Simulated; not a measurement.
# Lu2H4W, r2SCAN: a self-consistent calculation at fixed positions

Program: an electronic-structure code (development build), plane waves with its own PAW datasets. The cell is a crystal's, with a point defect. It was generated, and needn't be a real material.

## Input

Lengths are in Å, energies in eV and positions fractional. Keys for the starting density, mixing and convergence are left out.

```yaml
crystal:
  lattice:
    - [-5.516116, 2.715506, 2.774028]
    - [2.743977, 0.015624, 2.730241]
    - [2.744724, 2.673961, 0.014877]
  atoms:
    - { symbol: Lu, position: [0.997317, 0.013212, 0.954333] }
    - { symbol: Lu, position: [0.496278, 0.516383, 0.492835] }
    - { symbol: H, position: [0.149402, 0.419868, 0.359525] }
    - { symbol: H, position: [0.619631, 0.840914, 0.862041] }
    - { symbol: H, position: [0.364709, 0.091132, 0.119565] }
    - { symbol: H, position: [0.854905, 0.667455, 0.590206] }
    - { symbol: W, position: [0.277937, 0.786851, 0.838312] }
kpoints:
  mp_grid: { grid: [3, 6, 6], shift: [0.0, 0.0, 0.0] }
magnetization:
  spin_polarized: false
scf:
  occupations: { method: cold, width: 0.0202 }
  lower_state_search: "off"
hamiltonian:
  pseudopotentials: { kind: paw }
  xc: r2scan
basis:
  ecutwfc: 500
```

## Result

- Free energy: -39945.3446 eV per cell, -5706.4778 eV per atom (its zero depends on the PAW datasets)
- Energy extrapolated to zero smearing: -39945.3446 eV per cell
- Valence electrons: 68
- k-points at the start of the run: 56
- Spin: not polarised

Electrons near each atom are the smooth valence density's integral over a sphere (radii in Å: Lu 1.40, H 0.66, W 1.40). The spheres may overlap, only waves up to 11 Å⁻¹ are summed, and the values aren't ionic charges.

| Atom | Electrons |
|---|---|
| Lu 1 | 23.08 |
| Lu 2 | 23.46 |
| H 3 | 0.64 |
| H 4 | 0.64 |
| H 5 | 0.68 |
| H 6 | 0.64 |
| W 7 | 13.04 |

Long-wave Fourier components of the smooth valence density, as its integral over the cell times exp(-iG·r), in electrons:

| h k l | d, Å | Re | Im |
|---|---|---|---|
| 1 0 0 | 6.343 | -2.32 | -12.1 |
| 1 -1 -1 | 3.304 | -5.31 | 1.55 |
| 0 1 0 | 3.278 | 1.93 | 8.96 |
| 0 0 1 | 3.229 | 3.54 | 11.1 |
| 2 0 0 | 3.171 | 27.6 | 4.14 |
| 0 1 1 | 3.150 | 29.6 | 8.12 |
| 1 0 -1 | 3.127 | 27.6 | -8.09 |
| 1 -1 0 | 3.126 | 27.5 | 3.53 |
| 2 -1 -1 | 2.751 | 35.9 | 2.00 |
| 1 1 0 | 2.737 | 36.1 | -5.03 |
| 1 0 1 | 2.680 | 33.6 | 1.19 |
| 2 0 -1 | 2.513 | -1.61 | 1.61 |
| 1 1 1 | 2.503 | 4.69 | 6.65 |
| 2 -1 0 | 2.490 | 0.90 | 5.47 |

This state isn't known to be the ground state.
